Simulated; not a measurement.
# O2, PBE: a self-consistent calculation at fixed positions

Program: an electronic-structure code (development build), plane waves with its own PAW datasets. The system is an isolated atom, molecule or cluster in a periodic box.

## Input

Lengths are in Å, energies in eV and positions fractional. Keys for the starting density, mixing and convergence are left out.

```yaml
crystal:
  lattice:
    - [9.965085, 0.0, 0.0]
    - [0.0, 9.364664, 0.0]
    - [0.0, 0.0, 6.095132]
  atoms:
    - { symbol: O, position: [0.728608, 0.249227, 0.995471] }
    - { symbol: O, position: [0.620356, 0.201733, 0.073372] }
kpoints:
  mp_grid: { grid: [1, 1, 1], shift: [0.0, 0.0, 0.0] }
magnetization:
  spin_polarized: false
scf:
  occupations: { method: fermi_dirac }
  lower_state_search: "off"
hamiltonian:
  pseudopotentials: { kind: paw }
  xc: pbe
basis:
  ecutwfc: 420
```

## Result

- Free energy: -1129.0221 eV per cell, -564.5110 eV per atom (its zero depends on the PAW datasets)
- Energy extrapolated to zero smearing: -1128.8835 eV per cell
- Valence electrons: 12
- k-points at the start of the run: 1
- Spin: not polarised

Electrons near each atom are the smooth valence density's integral over a sphere (radii in Å: O 0.95). The spheres may overlap, only waves up to 11 Å⁻¹ are summed, and the values aren't ionic charges.

| Atom | Electrons |
|---|---|
| O 1 | 5.73 |
| O 2 | 5.73 |

Long-wave Fourier components of the smooth valence density, as its integral over the cell times exp(-iG·r), in electrons:

| h k l | d, Å | Re | Im |
|---|---|---|---|
| 1 0 0 | 9.965 | -4.99 | 9.71 |
| 0 1 0 | 9.365 | 1.75 | -11.3 |
| 1 1 0 | 6.824 | 7.94 | 5.78 |
| 1 -1 0 | 6.824 | -10.4 | -3.45 |
| 0 0 1 | 6.095 | 10.4 | -2.28 |
| 1 0 1 | 5.200 | -2.69 | 10.2 |
| 1 0 -1 | 5.200 | -5.61 | 6.78 |
| 0 1 1 | 5.108 | -0.65 | -10.5 |
| 0 1 -1 | 5.108 | 3.52 | -9.07 |
| 2 0 0 | 4.982 | -4.72 | -6.59 |
| 0 2 0 | 4.682 | -9.37 | -2.98 |
| 1 1 1 | 4.546 | 9.07 | 3.97 |
| 1 1 -1 | 4.546 | 5.00 | 5.63 |
| 1 -1 1 | 4.546 | -10.1 | -1.06 |

This state isn't known to be the ground state.
